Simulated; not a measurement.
# Zn2Si2Eu2, PBE: a self-consistent calculation at fixed positions

Program: an electronic-structure code (development build), plane waves with its own PAW datasets. The cell is strained, with displaced atoms. It was generated, and needn't be a real material.

## Input

Lengths are in Å, energies in eV and positions fractional. Keys for the starting density, mixing and convergence are left out.

```yaml
crystal:
  lattice:
    - [2.200376, 3.642234, 0.264853]
    - [-2.389044, 3.751162, 0.14876]
    - [0.232508, 0.478266, 8.463896]
  atoms:
    - { symbol: Zn, position: [0.375729, 0.356728, 0.27549] }
    - { symbol: Zn, position: [0.716463, 0.671134, 0.729686] }
    - { symbol: Si, position: [0.353643, 0.33861, 0.718965] }
    - { symbol: Si, position: [0.644836, 0.644918, 0.245597] }
    - { symbol: Eu, position: [0.063868, 0.970433, 0.956116] }
    - { symbol: Eu, position: [0.97242, 0.052738, 0.509515] }
kpoints:
  mp_grid: { grid: [5, 5, 2], shift: [0.5, 0.5, 0.0] }
magnetization:
  spin_polarized: false
scf:
  occupations: { method: fermi_dirac }
  lower_state_search: "off"
hamiltonian:
  pseudopotentials: { kind: paw }
  xc: pbe
basis:
  ecutwfc: 420
```

## Result

- Free energy: -25430.6622 eV per cell, -4238.4437 eV per atom (its zero depends on the PAW datasets)
- Energy extrapolated to zero smearing: -25429.7887 eV per cell
- Valence electrons: 66
- k-points at the start of the run: 26
- Spin: not polarised

Electrons near each atom are the smooth valence density's integral over a sphere (radii in Å: Zn 1.40, Si 1.40, Eu 1.40). The spheres may overlap, only waves up to 11 Å⁻¹ are summed, and the values aren't ionic charges.

| Atom | Electrons |
|---|---|
| Zn 1 | 11.44 |
| Zn 2 | 11.40 |
| Si 3 | 3.33 |
| Si 4 | 3.34 |
| Eu 5 | 14.67 |
| Eu 6 | 14.76 |

Long-wave Fourier components of the smooth valence density, as its integral over the cell times exp(-iG·r), in electrons:

| h k l | d, Å | Re | Im |
|---|---|---|---|
| 0 0 1 | 8.414 | -4.43 | 5.14 |
| 0 0 2 | 4.207 | -0.39 | 4.65 |
| 0 1 0 | 3.984 | 9.95 | -0.88 |
| 1 0 0 | 3.796 | 10.9 | 0.08 |
| 1 1 0 | 3.675 | 13.0 | -1.04 |
| 0 1 1 | 3.618 | -11.2 | 11.2 |
| 1 0 1 | 3.607 | -11.3 | 2.13 |
| 0 1 -1 | 3.584 | 14.4 | 0.93 |
| 1 1 1 | 3.518 | 13.1 | -4.13 |
| 1 0 -1 | 3.330 | 11.9 | -13.3 |
| 1 1 -1 | 3.235 | -11.8 | 1.06 |
| 1 0 2 | 2.980 | 31.2 | -1.55 |
| 1 1 2 | 2.939 | 21.9 | -0.55 |
| 0 1 2 | 2.911 | 28.7 | 0.92 |

This state isn't known to be the ground state.
